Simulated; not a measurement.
# NaSe2Bi, r2SCAN: a self-consistent calculation at fixed positions

Program: an electronic-structure code (development build), plane waves with its own PAW datasets. The cell is a known structure type with other elements put in, then strained and with its atoms displaced. It was generated, and needn't be a real material.

## Input

Lengths are in Å, energies in eV and positions fractional. Keys for the starting density, mixing and convergence are left out.

```yaml
crystal:
  lattice:
    - [3.956099, 0.073483, 0.057132]
    - [-1.914411, 3.417393, -0.013313]
    - [-1.856678, 1.145514, 6.870605]
  atoms:
    - { symbol: Na, position: [0.458644, 0.432696, 0.433521] }
    - { symbol: Se, position: [0.11185, 0.649392, 0.756191] }
    - { symbol: Se, position: [0.752103, 0.263733, 0.223474] }
    - { symbol: Bi, position: [0.941284, 0.923016, 0.028028] }
kpoints:
  mp_grid: { grid: [5, 5, 3], shift: [0.0, 0.5, 0.5] }
magnetization:
  spin_polarized: false
scf:
  occupations: { method: fermi_dirac, width: 0.1353 }
  lower_state_search: "off"
hamiltonian:
  pseudopotentials: { kind: paw }
  xc: r2scan
basis:
  ecutwfc: 500
```

## Result

- Free energy: -24857.0924 eV per cell, -6214.2731 eV per atom (its zero depends on the PAW datasets)
- Energy extrapolated to zero smearing: -24857.0900 eV per cell
- Valence electrons: 56
- k-points at the start of the run: 38
- Spin: not polarised

Electrons near each atom are the smooth valence density's integral over a sphere (radii in Å: Na 1.40, Se 1.40, Bi 1.40). The spheres may overlap, only waves up to 11 Å⁻¹ are summed, and the values aren't ionic charges.

| Atom | Electrons |
|---|---|
| Na 1 | 8.41 |
| Se 2 | 15.01 |
| Se 3 | 15.42 |
| Bi 4 | 12.87 |

Long-wave Fourier components of the smooth valence density, as the integral over the cell of the density times exp(-iG·r), in electrons:

| h k l | d, Å | Re | Im |
|---|---|---|---|
| 0 0 1 | 6.892 | 8.16 | -5.30 |
| 1 0 0 | 3.454 | 10.8 | 5.67 |
| 0 0 2 | 3.446 | -10.0 | -0.84 |
| 0 1 0 | 3.401 | -6.49 | -1.07 |
| 1 -1 -1 | 3.322 | -1.35 | 3.89 |
| 0 1 1 | 3.283 | -8.39 | 0.36 |
| 1 0 -1 | 3.274 | -4.37 | -3.68 |
| 1 -1 0 | 3.230 | -7.42 | -5.59 |
| 1 0 1 | 2.930 | 30.6 | 15.1 |
| 0 1 -1 | 2.860 | 31.0 | 8.48 |
| 1 -1 -2 | 2.801 | 30.6 | -3.16 |
| 0 1 2 | 2.661 | 7.69 | -3.91 |
| 1 -1 1 | 2.643 | -0.03 | -3.59 |
| 1 0 -2 | 2.627 | -11.6 | 4.30 |

This state isn't known to be the ground state.
